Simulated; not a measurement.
# Li4Be2Si2O8, r2SCAN: a self-consistent calculation at fixed positions

Program: an electronic-structure code (development build), plane waves with its own PAW datasets. The cell matches entry 9013066 of the Crystallography Open Database, at 1.008 times its volume per atom.

## Input

Lengths are in Å, energies in eV and positions fractional. Keys for the starting density, mixing and convergence are left out.

```yaml
crystal:
  lattice:
    - [4.69199569, 0.0, 0.0]
    - [0.0, 4.96268775, 0.0]
    - [-0.03540051, 0.0, 6.14561205]
  atoms:
    - { symbol: Li, position: [0.0, 0.162, 0.56] }
    - { symbol: Li, position: [0.5, 0.838, 0.06] }
    - { symbol: Li, position: [0.5, 0.325, 0.735] }
    - { symbol: Li, position: [0.0, 0.675, 0.235] }
    - { symbol: Be, position: [0.52, 0.33, 0.245] }
    - { symbol: Be, position: [0.02, 0.67, 0.745] }
    - { symbol: Si, position: [0.0, 0.17, 0.0] }
    - { symbol: Si, position: [0.5, 0.83, 0.5] }
    - { symbol: O, position: [0.355, 0.16, 0.05] }
    - { symbol: O, position: [0.855, 0.84, 0.55] }
    - { symbol: O, position: [0.42, 0.15, 0.455] }
    - { symbol: O, position: [0.92, 0.85, 0.955] }
    - { symbol: O, position: [0.42, 0.65, 0.235] }
    - { symbol: O, position: [0.92, 0.35, 0.735] }
    - { symbol: O, position: [0.845, 0.345, 0.205] }
    - { symbol: O, position: [0.345, 0.655, 0.705] }
kpoints:
  mp_grid: { grid: [4, 4, 3], shift: [0.0, 0.5, 0.5] }
magnetization:
  spin_polarized: false
scf:
  occupations: { method: fermi_dirac }
  lower_state_search: "off"
hamiltonian:
  pseudopotentials: { kind: paw }
  xc: r2scan
basis:
  ecutwfc: 500
```

## Result

- Free energy: -6853.6907 eV per cell, -428.3557 eV per atom (its zero depends on the PAW datasets)
- Energy extrapolated to zero smearing: -6853.6907 eV per cell
- Valence electrons: 72
- k-points at the start of the run: 14
- Spin: not polarised

Electrons near each atom are the smooth valence density's integral over a sphere (radii in Å: Li 1.40, Be 1.31, Si 1.40, O 0.95). The spheres may overlap, only waves up to 11 Å⁻¹ are summed, and the values aren't ionic charges.

| Atom | Electrons |
|---|---|
| Li 1 | 5.62 |
| Li 2 | 5.62 |
| Li 3 | 3.81 |
| Li 4 | 3.81 |
| Be 5 | 4.67 |
| Be 6 | 4.67 |
| Si 7 | 5.82 |
| Si 8 | 5.82 |
| O 9 | 5.91 |
| O 10 | 5.91 |
| O 11 | 5.91 |
| O 12 | 5.91 |
| O 13 | 5.88 |
| O 14 | 5.88 |
| O 15 | 5.91 |
| O 16 | 5.91 |

Long-wave Fourier components of the smooth valence density, as its integral over the cell times exp(-iG·r), in electrons:

| h k l | d, Å | Re | Im |
|---|---|---|---|
| 0 1 0 | 4.963 | 1.07 | 0.00 |
| 0 1 1 | 3.861 | -1.22 | -0.86 |
| 0 1 -1 | 3.861 | 1.22 | -0.86 |
| 1 0 -1 | 3.740 | 3.26 | -7.88 |
| 1 0 1 | 3.719 | 2.15 | 5.69 |
| 1 1 0 | 3.409 | 0.30 | -0.39 |
| 1 -1 0 | 3.409 | -0.30 | 0.39 |
| 0 0 2 | 3.073 | -1.73 | -10.7 |
| 1 1 -1 | 2.987 | 3.69 | -4.58 |
| 1 -1 -1 | 2.987 | 3.69 | -4.58 |
| 1 1 1 | 2.976 | -3.37 | 0.07 |
| 1 -1 1 | 2.976 | -3.37 | 0.07 |
| 0 1 2 | 2.612 | 20.3 | 2.54 |
| 0 1 -2 | 2.612 | 20.3 | -2.54 |

This state isn't known to be the ground state.
